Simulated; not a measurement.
# CuSc, PBE: a self-consistent calculation at fixed positions

Program: an electronic-structure code (development build), plane waves with its own PAW datasets. The system is an isolated atom, molecule or cluster in a periodic box.

## Input

Lengths are in Å, energies in eV and positions fractional. Keys for the starting density, mixing and convergence are left out.

```yaml
crystal:
  lattice:
    - [8.809575, 0.0, 0.0]
    - [0.0, 11.596907, 0.0]
    - [0.0, 0.0, 7.25916]
  atoms:
    - { symbol: Cu, position: [0.677395, 0.619247, 0.675746] }
    - { symbol: Sc, position: [0.809503, 0.827902, 0.766673] }
kpoints:
  mp_grid: { grid: [1, 1, 1], shift: [0.0, 0.0, 0.0] }
magnetization:
  spin_polarized: false
scf:
  occupations: { method: fermi_dirac }
  lower_state_search: "off"
hamiltonian:
  pseudopotentials: { kind: paw }
  xc: pbe
basis:
  ecutwfc: 420
```

## Result

- Free energy: -8755.2470 eV per cell, -4377.6235 eV per atom (its zero depends on the PAW datasets)
- Energy extrapolated to zero smearing: -8755.1096 eV per cell
- Valence electrons: 30
- k-points at the start of the run: 1
- Spin: not polarised

Electrons near each atom are the smooth valence density's integral over a sphere (radii in Å: Cu 1.40, Sc 1.40). The spheres may overlap, only waves up to 11 Å⁻¹ are summed, and the values aren't ionic charges.

| Atom | Electrons |
|---|---|
| Cu 1 | 18.06 |
| Sc 2 | 9.21 |

Long-wave Fourier components of the smooth valence density, as its integral over the cell times exp(-iG·r), in electrons:

| h k l | d, Å | Re | Im |
|---|---|---|---|
| 0 1 0 | 11.597 | -8.85 | 21.9 |
| 1 0 0 | 8.810 | -4.50 | 25.8 |
| 0 0 1 | 7.259 | -7.15 | 25.5 |
| 1 1 0 | 7.015 | -11.5 | -10.1 |
| 1 -1 0 | 7.015 | 26.2 | -5.35 |
| 0 1 1 | 6.153 | -12.6 | -12.0 |
| 0 1 -1 | 6.153 | 25.0 | 2.77 |
| 0 2 0 | 5.798 | -3.92 | -10.2 |
| 1 0 1 | 5.602 | -18.4 | -9.91 |
| 1 0 -1 | 5.602 | 25.9 | -2.50 |
| 1 1 1 | 5.045 | 10.0 | -2.08 |
| 1 1 -1 | 5.045 | -6.63 | 18.0 |
| 1 -1 1 | 5.045 | -1.82 | 25.4 |
| 1 -1 -1 | 5.045 | -10.8 | -19.8 |

This state isn't known to be the ground state.
